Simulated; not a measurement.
# Hg4Se4Cu4Cl4, r2SCAN: a self-consistent calculation at fixed positions

Program: an electronic-structure code (development build), plane waves with its own PAW datasets. The cell is a slab in vacuum. It was generated, and needn't be a real material.

## Input

Lengths are in Å, energies in eV and positions fractional. Keys for the starting density, mixing and convergence are left out.

```yaml
crystal:
  lattice:
    - [4.348047, 0.0, 0.0]
    - [-0.244259, -12.859211, 0.0]
    - [0.0, 0.0, 17.343682]
  atoms:
    - { symbol: Hg, position: [0.068595, 0.267373, 0.3703] }
    - { symbol: Hg, position: [0.027359, 0.726776, 0.277523] }
    - { symbol: Hg, position: [0.05948, 0.244603, 0.156147] }
    - { symbol: Hg, position: [0.982242, 0.761548, 0.062177] }
    - { symbol: Se, position: [0.045647, 0.104163, 0.0707] }
    - { symbol: Se, position: [0.036929, 0.879492, 0.184092] }
    - { symbol: Se, position: [0.020851, 0.365935, 0.256793] }
    - { symbol: Se, position: [0.065013, 0.612674, 0.390311] }
    - { symbol: Cu, position: [0.482728, 0.055713, 0.025169] }
    - { symbol: Cu, position: [0.547612, 0.9538, 0.227549] }
    - { symbol: Cu, position: [0.523215, 0.45309, 0.211774] }
    - { symbol: Cu, position: [0.473154, 0.566912, 0.024699] }
    - { symbol: Cl, position: [0.525629, 0.366083, 0.049212] }
    - { symbol: Cl, position: [0.493675, 0.607113, 0.187386] }
    - { symbol: Cl, position: [0.508977, 0.126495, 0.260837] }
    - { symbol: Cl, position: [0.560414, 0.84876, 0.386523] }
kpoints:
  mp_grid: { grid: [4, 2, 1], shift: [0.5, 0.0, 0.0] }
magnetization:
  spin_polarized: false
scf:
  occupations: { method: fermi_dirac }
  lower_state_search: "off"
hamiltonian:
  pseudopotentials: { kind: paw }
  xc: r2scan
basis:
  ecutwfc: 500
```

## Result

- Free energy: -108079.9594 eV per cell, -6754.9975 eV per atom (its zero depends on the PAW datasets)
- Energy extrapolated to zero smearing: -108079.7040 eV per cell
- Valence electrons: 248
- k-points at the start of the run: 4
- Spin: not polarised

Electrons near each atom are the smooth valence density's integral over a sphere (radii in Å: Hg 1.40, Se 1.40, Cu 1.40, Cl 1.28). The spheres may overlap, only waves up to 11 Å⁻¹ are summed, and the values aren't ionic charges.

| Atom | Electrons |
|---|---|
| Hg 1 | 18.53 |
| Hg 2 | 18.58 |
| Hg 3 | 18.72 |
| Hg 4 | 18.49 |
| Se 5 | 15.27 |
| Se 6 | 15.07 |
| Se 7 | 15.29 |
| Se 8 | 14.72 |
| Cu 9 | 18.35 |
| Cu 10 | 18.24 |
| Cu 11 | 18.56 |
| Cu 12 | 17.83 |
| Cl 13 | 6.12 |
| Cl 14 | 6.33 |
| Cl 15 | 6.20 |
| Cl 16 | 6.05 |

Long-wave Fourier components of the smooth valence density, as the integral over the cell of the density times exp(-iG·r), in electrons:

| h k l | d, Å | Re | Im |
|---|---|---|---|
| 0 0 1 | 17.344 | 67.7 | -167 |
| 0 1 0 | 12.859 | -1.92 | 0.69 |
| 0 1 1 | 10.330 | 15.9 | 2.51 |
| 0 1 -1 | 10.330 | 19.6 | -5.03 |
| 0 0 2 | 8.672 | -29.1 | -38.1 |
| 0 1 2 | 7.190 | 1.25 | -16.6 |
| 0 1 -2 | 7.190 | 11.6 | 24.0 |
| 0 2 0 | 6.430 | -11.1 | -4.53 |
| 0 2 1 | 6.029 | 41.8 | -1.87 |
| 0 2 -1 | 6.029 | 2.88 | -32.8 |
| 0 0 3 | 5.781 | 25.1 | -11.8 |
| 0 1 3 | 5.273 | -10.3 | 3.54 |
| 0 1 -3 | 5.273 | -4.04 | 13.3 |
| 0 2 2 | 5.165 | 14.7 | -69.3 |

This state isn't known to be the ground state.
